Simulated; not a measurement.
# Na2C4Tl2N4, PBE: a self-consistent calculation at fixed positions

Program: an electronic-structure code (development build), plane waves with its own PAW datasets. The cell is a known structure type with other elements put in, then strained and with its atoms displaced. It was generated, and needn't be a real material.

## Input

Lengths are in Å, energies in eV and positions fractional. Keys for the starting density, mixing and convergence are left out.

```yaml
crystal:
  lattice:
    - [0.056725, 3.647078, 0.037313]
    - [3.408246, -1.773297, 0.004876]
    - [0.524785, -0.164857, -17.488404]
  atoms:
    - { symbol: Na, position: [0.967989, 0.003439, 0.250636] }
    - { symbol: Na, position: [0.049151, 0.012916, 0.751611] }
    - { symbol: C, position: [0.806966, 0.393994, 0.890349] }
    - { symbol: C, position: [0.406385, 0.605071, 0.607958] }
    - { symbol: C, position: [0.19654, 0.605386, 0.108235] }
    - { symbol: C, position: [0.578814, 0.389133, 0.389845] }
    - { symbol: Tl, position: [0.502895, 0.501737, 0.499107] }
    - { symbol: Tl, position: [0.005941, 0.500036, 0.999086] }
    - { symbol: "N", position: [0.695978, 0.328683, 0.830154] }
    - { symbol: "N", position: [0.362992, 0.676514, 0.672345] }
    - { symbol: "N", position: [0.297216, 0.679872, 0.172972] }
    - { symbol: "N", position: [0.62545, 0.331588, 0.329223] }
kpoints:
  mp_grid: { grid: [6, 5, 1], shift: [0.5, 0.0, 0.5] }
magnetization:
  spin_polarized: false
scf:
  occupations: { method: fermi_dirac }
  lower_state_search: "off"
hamiltonian:
  pseudopotentials: { kind: paw }
  xc: pbe
basis:
  ecutwfc: 420
```

## Result

- Free energy: -28393.7275 eV per cell, -2366.1440 eV per atom (its zero depends on the PAW datasets)
- Energy extrapolated to zero smearing: -28393.6826 eV per cell
- Valence electrons: 80
- k-points at the start of the run: 15
- Spin: not polarised

Electrons near each atom are the smooth valence density's integral over a sphere (radii in Å: Na 1.40, C 1.06, Tl 1.40, N 1.02). The spheres may overlap, only waves up to 11 Å⁻¹ are summed, and the values aren't ionic charges.

| Atom | Electrons |
|---|---|
| Na 1 | 8.23 |
| Na 2 | 8.23 |
| C 3 | 4.87 |
| C 4 | 4.52 |
| C 5 | 4.57 |
| C 6 | 4.83 |
| Tl 7 | 11.54 |
| Tl 8 | 11.57 |
| N 9 | 5.45 |
| N 10 | 5.23 |
| N 11 | 5.26 |
| N 12 | 5.43 |

Long-wave Fourier components of the smooth valence density, as its integral over the cell times exp(-iG·r), in electrons:

| h k l | d, Å | Re | Im |
|---|---|---|---|
| 0 0 1 | 17.489 | 0.06 | -0.04 |
| 0 0 2 | 8.745 | -0.83 | 0.66 |
| 0 0 3 | 5.830 | -0.12 | 0.17 |
| 0 0 4 | 4.372 | 16.3 | -0.04 |
| 0 0 5 | 3.498 | 0.17 | -0.06 |
| 0 1 0 | 3.434 | -16.5 | -0.58 |
| 0 1 1 | 3.385 | 0.50 | -0.12 |
| 0 1 -1 | 3.355 | -0.37 | -0.02 |
| 1 0 0 | 3.262 | 3.54 | -1.24 |
| 0 1 2 | 3.223 | -9.66 | 0.31 |
| 1 0 -1 | 3.210 | 19.5 | -0.29 |
| 1 0 1 | 3.203 | 21.1 | -0.11 |
| 1 -1 0 | 3.180 | 3.48 | -0.18 |
| 0 1 -2 | 3.171 | -42.2 | 0.92 |

This state isn't known to be the ground state.
